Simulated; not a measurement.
# O2Bi2F2Ca2, a composed functional: a self-consistent calculation at fixed positions

Program: an electronic-structure code (development build), plane waves with its own PAW datasets. The cell is strained, with displaced atoms. It was generated, and needn't be a real material.

## Input

Lengths are in Å, energies in eV and positions fractional. Keys for the starting density, mixing and convergence are left out.

```yaml
crystal:
  lattice:
    - [2.723605, 2.643757, 0.034965]
    - [2.760547, -2.680699, -0.063462]
    - [0.072251, -0.249556, -14.021781]
  atoms:
    - { symbol: O, position: [0.237565, 0.250209, 0.006129] }
    - { symbol: O, position: [0.79246, 0.703773, 0.020775] }
    - { symbol: Bi, position: [0.24135, 0.730962, 0.897816] }
    - { symbol: Bi, position: [0.762047, 0.286821, 0.103147] }
    - { symbol: F, position: [0.201807, 0.213045, 0.49314] }
    - { symbol: F, position: [0.677324, 0.831538, 0.511488] }
    - { symbol: Ca, position: [0.244487, 0.783425, 0.595968] }
    - { symbol: Ca, position: [0.778568, 0.235819, 0.402646] }
kpoints:
  mp_grid: { grid: [3, 3, 1], shift: [0, 0, 0] }
magnetization:
  spin_polarized: false
scf:
  occupations: { method: fermi_dirac }
hamiltonian:
  pseudopotentials: { kind: paw }
  xc:
    exchange: pbe
    correlation: pbe
    exx: [{ coeff: 0.191, omega: 0.564 }, { coeff: 0.083 }]
basis:
  ecutwfc: 420
```

## Result

The hybrid ran on the mesh above. Its free energy and density were then corrected to a 5×5×2 mesh, by adding the change that a PBE run showed between the two meshes.

- Free energy: -31183.1832 eV per cell, -3897.8979 eV per atom (its zero depends on the PAW datasets)
- Valence electrons: 76
- k-points at the start of the run: 5
- Spin: not polarised

Electrons near each atom are the smooth valence density's integral over a sphere (radii in Å: O 0.95, Bi 1.40, F 0.96, Ca 1.40). The spheres may overlap, only waves up to 11 Å⁻¹ are summed, and the values aren't ionic charges.

| Atom | Electrons |
|---|---|
| O 1 | 5.60 |
| O 2 | 5.71 |
| Bi 3 | 12.53 |
| Bi 4 | 12.84 |
| F 5 | 6.80 |
| F 6 | 6.79 |
| Ca 7 | 8.54 |
| Ca 8 | 8.54 |

Long-wave Fourier components of the smooth valence density, as its integral over the cell times exp(-iG·r), in electrons:

| h k l | d, Å | Re | Im |
|---|---|---|---|
| 0 0 1 | 14.014 | 5.36 | -0.93 |
| 0 0 2 | 7.007 | 37.6 | -2.20 |
| 0 0 3 | 4.671 | -6.47 | -2.01 |
| 0 1 0 | 3.845 | 1.61 | -0.72 |
| 1 0 0 | 3.794 | 3.51 | -0.55 |
| 0 1 1 | 3.739 | -28.7 | 2.03 |
| 1 0 -1 | 3.679 | -15.8 | 1.42 |
| 0 1 -1 | 3.677 | 8.52 | -0.70 |
| 1 0 1 | 3.644 | 20.4 | -0.82 |
| 0 0 4 | 3.504 | -4.06 | -3.92 |
| 0 1 2 | 3.419 | -0.71 | -0.43 |
| 1 0 -2 | 3.363 | -5.98 | -1.73 |
| 0 1 -2 | 3.325 | 6.00 | -0.92 |
| 1 0 2 | 3.310 | 8.89 | -0.12 |

This state isn't known to be the ground state.
